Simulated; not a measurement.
# C2Cl6O6Si2, r2SCAN: a self-consistent calculation at fixed positions

Program: an electronic-structure code (development build), plane waves with its own PAW datasets. The cell is a known structure type with other elements put in, then strained and with its atoms displaced. It was generated, and needn't be a real material.

## Input

Lengths are in Å, energies in eV and positions fractional. Keys for the starting density, mixing and convergence are left out.

```yaml
crystal:
  lattice:
    - [5.801198, 4.659332, -0.064674]
    - [5.806798, -4.666281, -0.063064]
    - [0.362821, 0.000891, -5.885316]
  atoms:
    - { symbol: C, position: [0.345233, 0.351019, 0.251353] }
    - { symbol: C, position: [0.653221, 0.647592, 0.758172] }
    - { symbol: Cl, position: [0.308094, 0.938958, 0.214564] }
    - { symbol: Cl, position: [0.047133, 0.684592, 0.813355] }
    - { symbol: Cl, position: [0.697227, 0.050363, 0.789272] }
    - { symbol: Cl, position: [0.951366, 0.304234, 0.191792] }
    - { symbol: O, position: [0.386263, 0.354576, 0.00301] }
    - { symbol: O, position: [0.640323, 0.626958, 0.970349] }
    - { symbol: Cl, position: [0.171911, 0.191456, 0.63385] }
    - { symbol: Cl, position: [0.825291, 0.841062, 0.332546] }
    - { symbol: Si, position: [0.199791, 0.189894, 0.311223] }
    - { symbol: Si, position: [0.804842, 0.820726, 0.674248] }
    - { symbol: O, position: [0.503572, 0.282018, 0.325424] }
    - { symbol: O, position: [0.715792, 0.487714, 0.677653] }
    - { symbol: O, position: [0.473738, 0.706582, 0.677461] }
    - { symbol: O, position: [0.300531, 0.50605, 0.315277] }
kpoints:
  mp_grid: { grid: [3, 3, 3], shift: [0.5, 0.0, 0.5] }
magnetization:
  spin_polarized: false
scf:
  occupations: { method: gaussian, width: 0.048 }
  lower_state_search: "off"
hamiltonian:
  pseudopotentials: { kind: paw }
  xc: r2scan
basis:
  ecutwfc: 500
```

## Result

- Free energy: -11683.4966 eV per cell, -730.2185 eV per atom (its zero depends on the PAW datasets)
- Energy extrapolated to zero smearing: -11683.4799 eV per cell
- Valence electrons: 94
- k-points at the start of the run: 14
- Spin: not polarised

Electrons near each atom are the smooth valence density's integral over a sphere (radii in Å: C 1.06, Cl 1.28, O 0.95, Si 1.40). The spheres may overlap, only waves up to 11 Å⁻¹ are summed, and the values aren't ionic charges.

| Atom | Electrons |
|---|---|
| C 1 | 6.18 |
| C 2 | 5.96 |
| Cl 3 | 6.33 |
| Cl 4 | 6.26 |
| Cl 5 | 6.40 |
| Cl 6 | 6.30 |
| O 7 | 5.49 |
| O 8 | 5.81 |
| Cl 9 | 6.41 |
| Cl 10 | 6.30 |
| Si 11 | 5.00 |
| Si 12 | 4.68 |
| O 13 | 5.78 |
| O 14 | 5.74 |
| O 15 | 5.55 |
| O 16 | 5.90 |

Long-wave Fourier components of the smooth valence density, as its integral over the cell times exp(-iG·r), in electrons:

| h k l | d, Å | Re | Im |
|---|---|---|---|
| 0 1 0 | 7.267 | -10.7 | -1.20 |
| 1 0 0 | 7.258 | -10.9 | 0.06 |
| 0 0 1 | 5.881 | -0.59 | -0.13 |
| 1 1 0 | 5.789 | -7.30 | 0.97 |
| 0 1 1 | 4.676 | -19.6 | -1.05 |
| 1 0 1 | 4.675 | -18.8 | 1.34 |
| 1 -1 0 | 4.663 | 21.3 | 0.16 |
| 0 1 -1 | 4.474 | 11.6 | 2.97 |
| 1 0 -1 | 4.470 | 14.4 | 1.59 |
| 1 1 1 | 4.284 | 9.74 | 0.40 |
| 1 1 -1 | 3.984 | -9.01 | 0.37 |
| 1 -1 1 | 3.654 | -1.40 | -2.20 |
| 1 -1 -1 | 3.653 | -1.12 | -1.04 |
| 0 2 0 | 3.634 | -8.37 | 0.78 |

This state isn't known to be the ground state.
